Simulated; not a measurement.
# Al2Ge2Na2, PBE: a self-consistent calculation at fixed positions

Program: an electronic-structure code (development build), plane waves with its own PAW datasets. The cell is a known structure type with other elements put in, at an estimated volume. It was generated, and needn't be a real material.

## Input

Lengths are in Å, energies in eV and positions fractional. Keys for the starting density, mixing and convergence are left out.

```yaml
crystal:
  lattice:
    - [4.175117, 0.0, 0.0]
    - [0.0, 4.175117, 0.0]
    - [0.0, 0.0, 7.45059]
  atoms:
    - { symbol: Al, position: [0.75, 0.25, 0.0] }
    - { symbol: Al, position: [0.25, 0.75, 0.0] }
    - { symbol: Ge, position: [0.25, 0.25, 0.223] }
    - { symbol: Ge, position: [0.75, 0.75, 0.777] }
    - { symbol: Na, position: [0.25, 0.25, 0.622] }
    - { symbol: Na, position: [0.75, 0.75, 0.378] }
kpoints:
  mp_grid: { grid: [4, 4, 3], shift: [0.5, 0.5, 0.5] }
magnetization:
  spin_polarized: false
scf:
  occupations: { method: fermi_dirac }
  lower_state_search: "off"
hamiltonian:
  pseudopotentials: { kind: paw }
  xc: pbe
basis:
  ecutwfc: 420
```

## Result

- Free energy: -12639.1029 eV per cell, -2106.5171 eV per atom (its zero depends on the PAW datasets)
- Energy extrapolated to zero smearing: -12639.0972 eV per cell
- Valence electrons: 52
- k-points at the start of the run: 6
- Spin: not polarised

Electrons near each atom are the smooth valence density's integral over a sphere (radii in Å: Al 1.40, Ge 1.40, Na 1.40). The spheres may overlap, only waves up to 11 Å⁻¹ are summed, and the values aren't ionic charges.

| Atom | Electrons |
|---|---|
| Al 1 | 2.07 |
| Al 2 | 2.07 |
| Ge 3 | 13.00 |
| Ge 4 | 13.00 |
| Na 5 | 8.27 |
| Na 6 | 8.27 |

Long-wave Fourier components of the smooth valence density, as its integral over the cell times exp(-iG·r), in electrons:

| h k l | d, Å | Re | Im |
|---|---|---|---|
| 0 0 1 | 7.451 | -3.02 | 0.00 |
| 0 0 2 | 3.725 | -18.1 | 0.00 |
| 0 1 1 | 3.642 | -11.4 | 0.00 |
| 0 1 -1 | 3.642 | 11.4 | 0.00 |
| 1 0 1 | 3.642 | -11.4 | 0.00 |
| 1 0 -1 | 3.642 | 11.4 | 0.00 |
| 1 1 0 | 2.952 | -31.5 | 0.00 |
| 1 -1 0 | 2.952 | 31.5 | 0.00 |
| 0 1 2 | 2.780 | -19.0 | 0.00 |
| 0 1 -2 | 2.780 | 19.0 | 0.00 |
| 1 0 2 | 2.780 | -19.0 | 0.00 |
| 1 0 -2 | 2.780 | 19.0 | 0.00 |
| 1 1 1 | 2.745 | 6.74 | 0.00 |
| 1 1 -1 | 2.745 | 6.74 | 0.00 |

This state isn't known to be the ground state.
